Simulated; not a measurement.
# Rb2Sc2S4Se, a composed functional: a self-consistent calculation at fixed positions

Program: an electronic-structure code (development build), plane waves with its own PAW datasets. The cell is a crystal's, with a point defect. It was generated, and needn't be a real material.

## Input

Lengths are in Å, energies in eV and positions fractional. Keys for the starting density, mixing and convergence are left out.

```yaml
crystal:
  lattice:
    - [5.873998, 3.386696, 0.007807]
    - [-1.959461, 3.389228, -0.017716]
    - [0.025894, -2.284869, 7.788342]
  atoms:
    - { symbol: Rb, position: [0.994795, 0.998855, 0.985895] }
    - { symbol: Rb, position: [0.493129, 0.460564, 0.989887] }
    - { symbol: Sc, position: [0.25154, 0.737604, 0.508213] }
    - { symbol: Sc, position: [0.744376, 0.249209, 0.510944] }
    - { symbol: S, position: [0.137252, 0.354328, 0.679393] }
    - { symbol: S, position: [0.599274, 0.818017, 0.696609] }
    - { symbol: S, position: [0.386637, 0.1667, 0.31855] }
    - { symbol: S, position: [0.883978, 0.668514, 0.320281] }
    - { symbol: Se, position: [0.53799, 0.580918, 0.363057] }
kpoints:
  mp_grid: { grid: [3, 5, 3], shift: [0.5, 0.5, 0.0] }
magnetization:
  spin_polarized: false
scf:
  occupations: { method: cold, width: 0.0192 }
  lower_state_search: "off"
hamiltonian:
  pseudopotentials: { kind: paw }
  xc: { exchange: rpw86, correlation: pbe }
basis:
  ecutwfc: 420
```

## Result

- Free energy: -20093.1023 eV per cell, -2232.5669 eV per atom (its zero depends on the PAW datasets)
- Energy extrapolated to zero smearing: -20093.1023 eV per cell
- Valence electrons: 80
- k-points at the start of the run: 23
- Spin: not polarised

Electrons near each atom are the smooth valence density's integral over a sphere (radii in Å: Rb 1.40, Sc 1.40, S 1.32, Se 1.40). The spheres may overlap, only waves up to 11 Å⁻¹ are summed, and the values aren't ionic charges.

| Atom | Electrons |
|---|---|
| Rb 1 | 7.47 |
| Rb 2 | 7.52 |
| Sc 3 | 9.78 |
| Sc 4 | 9.73 |
| S 5 | 5.41 |
| S 6 | 5.45 |
| S 7 | 6.12 |
| S 8 | 5.43 |
| Se 9 | 16.25 |

Long-wave Fourier components of the smooth valence density, as its integral over the cell times exp(-iG·r), in electrons:

| h k l | d, Å | Re | Im |
|---|---|---|---|
| 0 0 1 | 7.780 | -22.7 | -8.66 |
| 1 0 0 | 6.712 | -15.5 | 2.56 |
| 1 0 -1 | 5.480 | 5.98 | -11.2 |
| 1 0 1 | 4.760 | 11.7 | 7.69 |
| 0 0 2 | 3.890 | 13.5 | 12.6 |
| 0 1 -1 | 3.805 | 4.00 | -12.9 |
| 0 1 0 | 3.788 | -12.0 | 5.29 |
| 1 0 -2 | 3.594 | 5.62 | 10.8 |
| 1 1 -1 | 3.357 | -2.54 | 10.8 |
| 2 0 0 | 3.356 | 7.54 | -4.92 |
| 1 -1 0 | 3.353 | 9.54 | 2.72 |
| 1 -1 1 | 3.265 | 5.64 | -11.4 |
| 2 0 -1 | 3.254 | 8.48 | 12.3 |
| 1 1 0 | 3.248 | 19.4 | -5.32 |

This state isn't known to be the ground state.
